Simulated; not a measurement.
# Pr3Pt3Mg3, PBE: a self-consistent calculation at fixed positions

Program: an electronic-structure code (development build), plane waves with its own PAW datasets. The cell is a known structure type with other elements put in, then strained and with its atoms displaced. It was generated, and needn't be a real material.

## Input

Lengths are in Å, energies in eV and positions fractional. Keys for the starting density, mixing and convergence are left out.

```yaml
crystal:
  lattice:
    - [3.686331, 6.430195, -0.026174]
    - [-3.615527, 6.389316, 0.022516]
    - [-0.029498, -0.001279, 4.498574]
  atoms:
    - { symbol: Pr, position: [0.422523, 0.559919, 0.004578] }
    - { symbol: Pr, position: [0.607349, 0.968355, 0.030978] }
    - { symbol: Pr, position: [0.015968, 0.43248, 0.015207] }
    - { symbol: Pt, position: [0.992651, 0.973529, 0.999169] }
    - { symbol: Pt, position: [0.327264, 0.344588, 0.481624] }
    - { symbol: Pt, position: [0.669364, 0.684034, 0.501008] }
    - { symbol: Mg, position: [0.732264, 0.261636, 0.481252] }
    - { symbol: Mg, position: [0.221961, 0.01191, 0.484521] }
    - { symbol: Mg, position: [0.010163, 0.731599, 0.514717] }
kpoints:
  mp_grid: { grid: [3, 3, 4], shift: [0.5, 0.5, 0.0] }
magnetization:
  spin_polarized: false
scf:
  occupations: { method: fermi_dirac }
  lower_state_search: "off"
hamiltonian:
  pseudopotentials: { kind: paw }
  xc: pbe
basis:
  ecutwfc: 420
```

## Result

- Free energy: -64149.6164 eV per cell, -7127.7352 eV per atom (its zero depends on the PAW datasets)
- Energy extrapolated to zero smearing: -64148.9320 eV per cell
- Valence electrons: 123
- k-points at the start of the run: 19
- Spin: not polarised

Electrons near each atom are the smooth valence density's integral over a sphere (radii in Å: Pr 1.40, Pt 1.40, Mg 1.40). The spheres may overlap, only waves up to 11 Å⁻¹ are summed, and the values aren't ionic charges.

| Atom | Electrons |
|---|---|
| Pr 1 | 10.43 |
| Pr 2 | 10.47 |
| Pr 3 | 10.43 |
| Pt 4 | 16.91 |
| Pt 5 | 17.02 |
| Pt 6 | 16.97 |
| Mg 7 | 9.01 |
| Mg 8 | 8.95 |
| Mg 9 | 9.19 |

Long-wave Fourier components of the smooth valence density, as its integral over the cell times exp(-iG·r), in electrons:

| h k l | d, Å | Re | Im |
|---|---|---|---|
| 1 1 0 | 6.410 | -0.95 | 7.83 |
| 1 0 0 | 6.375 | 3.38 | 0.68 |
| 0 1 0 | 6.314 | -1.31 | 4.98 |
| 0 0 1 | 4.498 | -13.4 | -5.28 |
| 2 1 0 | 3.706 | 19.4 | 2.58 |
| 1 0 -1 | 3.696 | 12.6 | -0.60 |
| 0 1 1 | 3.683 | 9.55 | 2.17 |
| 1 1 -1 | 3.683 | 12.0 | 1.73 |
| 1 1 1 | 3.681 | 12.7 | 4.48 |
| 1 2 0 | 3.670 | 20.8 | -7.70 |
| 1 0 1 | 3.655 | 11.5 | 3.41 |
| 1 -1 0 | 3.651 | 24.8 | -1.01 |
| 0 1 -1 | 3.644 | 15.3 | 3.01 |
| 2 2 0 | 3.205 | 8.26 | 4.69 |

This state isn't known to be the ground state.
